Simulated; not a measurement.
# Bi4Cm4, PBE: a self-consistent calculation at fixed positions

Program: an electronic-structure code (development build), plane waves with its own PAW datasets. The cell is strained, with displaced atoms. It was generated, and needn't be a real material.

## Input

Lengths are in Å, energies in eV and positions fractional. Keys for the starting density, mixing and convergence are left out.

```yaml
crystal:
  lattice:
    - [-3.123521, 6.615662, 3.146141]
    - [3.128036, -3.305122, 6.29138]
    - [3.159085, 3.327725, -0.004224]
  atoms:
    - { symbol: Bi, position: [0.99818, 0.962632, 0.991784] }
    - { symbol: Bi, position: [0.99399, 0.507036, 0.522901] }
    - { symbol: Bi, position: [0.473425, 0.717104, 0.73548] }
    - { symbol: Bi, position: [0.502781, 0.247666, 0.280514] }
    - { symbol: Cm, position: [0.243475, 0.384046, 0.913221] }
    - { symbol: Cm, position: [0.270491, 0.866613, 0.372556] }
    - { symbol: Cm, position: [0.764681, 0.101864, 0.586997] }
    - { symbol: Cm, position: [0.735833, 0.62817, 0.11] }
kpoints:
  mp_grid: { grid: [3, 3, 4], shift: [0.0, 0.5, 0.5] }
magnetization:
  spin_polarized: false
scf:
  occupations: { method: fermi_dirac }
  lower_state_search: "off"
hamiltonian:
  pseudopotentials: { kind: paw }
  xc: pbe
basis:
  ecutwfc: 420
```

## Result

- Free energy: -114349.2727 eV per cell, -14293.6591 eV per atom (its zero depends on the PAW datasets)
- Energy extrapolated to zero smearing: -114347.7623 eV per cell
- Valence electrons: 132
- k-points at the start of the run: 18
- Spin: not polarised

Electrons near each atom are the smooth valence density's integral over a sphere (radii in Å: Bi 1.40, Cm 1.40). The spheres may overlap, only waves up to 11 Å⁻¹ are summed, and the values aren't ionic charges.

| Atom | Electrons |
|---|---|
| Bi 1 | 13.05 |
| Bi 2 | 13.02 |
| Bi 3 | 13.12 |
| Bi 4 | 12.99 |
| Cm 5 | 15.48 |
| Cm 6 | 15.48 |
| Cm 7 | 15.42 |
| Cm 8 | 15.50 |

Long-wave Fourier components of the smooth valence density, as its integral over the cell times exp(-iG·r), in electrons:

| h k l | d, Å | Re | Im |
|---|---|---|---|
| 0 1 0 | 7.617 | -2.43 | 6.68 |
| 1 0 0 | 7.372 | -1.17 | -1.32 |
| 1 -1 0 | 5.892 | 0.88 | 2.61 |
| 1 1 0 | 4.852 | 3.47 | 3.00 |
| 1 0 1 | 4.428 | 3.87 | 1.63 |
| 0 0 1 | 4.325 | -2.00 | -1.83 |
| 1 -1 1 | 3.969 | 6.36 | -0.67 |
| 0 1 1 | 3.817 | -8.01 | -0.59 |
| 0 2 0 | 3.808 | 2.78 | -0.30 |
| 0 1 -1 | 3.708 | -7.74 | 5.73 |
| 1 1 1 | 3.701 | -8.25 | 2.31 |
| 2 0 0 | 3.686 | -7.33 | 5.89 |
| 1 -2 0 | 3.684 | -7.51 | -2.15 |
| 2 -1 0 | 3.600 | 1.52 | 4.67 |

This state isn't known to be the ground state.
